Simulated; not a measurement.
# BaHg2, PBE: a self-consistent calculation at fixed positions

Program: an electronic-structure code (development build), plane waves with its own PAW datasets. The cell is a known structure type with other elements put in, at an estimated volume. It was generated, and needn't be a real material.

## Input

Lengths are in Å, energies in eV and positions fractional. Keys for the starting density, mixing and convergence are left out.

```yaml
crystal:
  lattice:
    - [0.0, 3.523445, 3.523445]
    - [3.523445, 0.0, 3.523445]
    - [3.523445, 3.523445, 0.0]
  atoms:
    - { symbol: Ba, position: [0.0, 0.0, 0.0] }
    - { symbol: Hg, position: [0.25, 0.25, 0.25] }
    - { symbol: Hg, position: [0.75, 0.75, 0.75] }
kpoints:
  mp_grid: { grid: [5, 5, 5], shift: [0.0, 0.0, 0.0] }
magnetization:
  spin_polarized: false
scf:
  occupations: { method: gaussian, width: 0.0834 }
  lower_state_search: "off"
hamiltonian:
  pseudopotentials: { kind: paw }
  xc: pbe
basis:
  ecutwfc: 420
```

## Result

- Free energy: -33576.0756 eV per cell, -11192.0252 eV per atom (its zero depends on the PAW datasets)
- Energy extrapolated to zero smearing: -33576.0668 eV per cell
- Valence electrons: 50
- k-points at the start of the run: 10
- Spin: not polarised

Electrons near each atom are the smooth valence density's integral over a sphere (radii in Å: Ba 1.40, Hg 1.40). The spheres may overlap, only waves up to 11 Å⁻¹ are summed, and the values aren't ionic charges.

| Atom | Electrons |
|---|---|
| Ba 1 | 7.58 |
| Hg 2 | 18.68 |
| Hg 3 | 18.68 |

Long-wave Fourier components of the smooth valence density, as its integral over the cell times exp(-iG·r), in electrons:

| h k l | d, Å | Re | Im |
|---|---|---|---|
| 0 0 1 | 4.069 | 5.28 | 0.00 |
| 0 1 0 | 4.069 | 5.28 | 0.00 |
| 1 0 0 | 4.069 | 5.28 | 0.00 |
| 1 1 1 | 4.069 | 5.28 | 0.00 |
| 0 1 1 | 3.523 | -23.7 | 0.00 |
| 1 0 1 | 3.523 | -23.7 | 0.00 |
| 1 1 0 | 3.523 | -23.7 | 0.00 |
| 0 1 -1 | 2.491 | 23.1 | 0.00 |
| 1 0 -1 | 2.491 | 23.1 | 0.00 |
| 1 1 2 | 2.491 | 23.1 | 0.00 |
| 1 2 1 | 2.491 | 23.1 | 0.00 |
| 1 -1 0 | 2.491 | 23.1 | 0.00 |
| 2 1 1 | 2.491 | 23.1 | 0.00 |
| 0 1 2 | 2.125 | 1.24 | 0.00 |

This state isn't known to be the ground state.
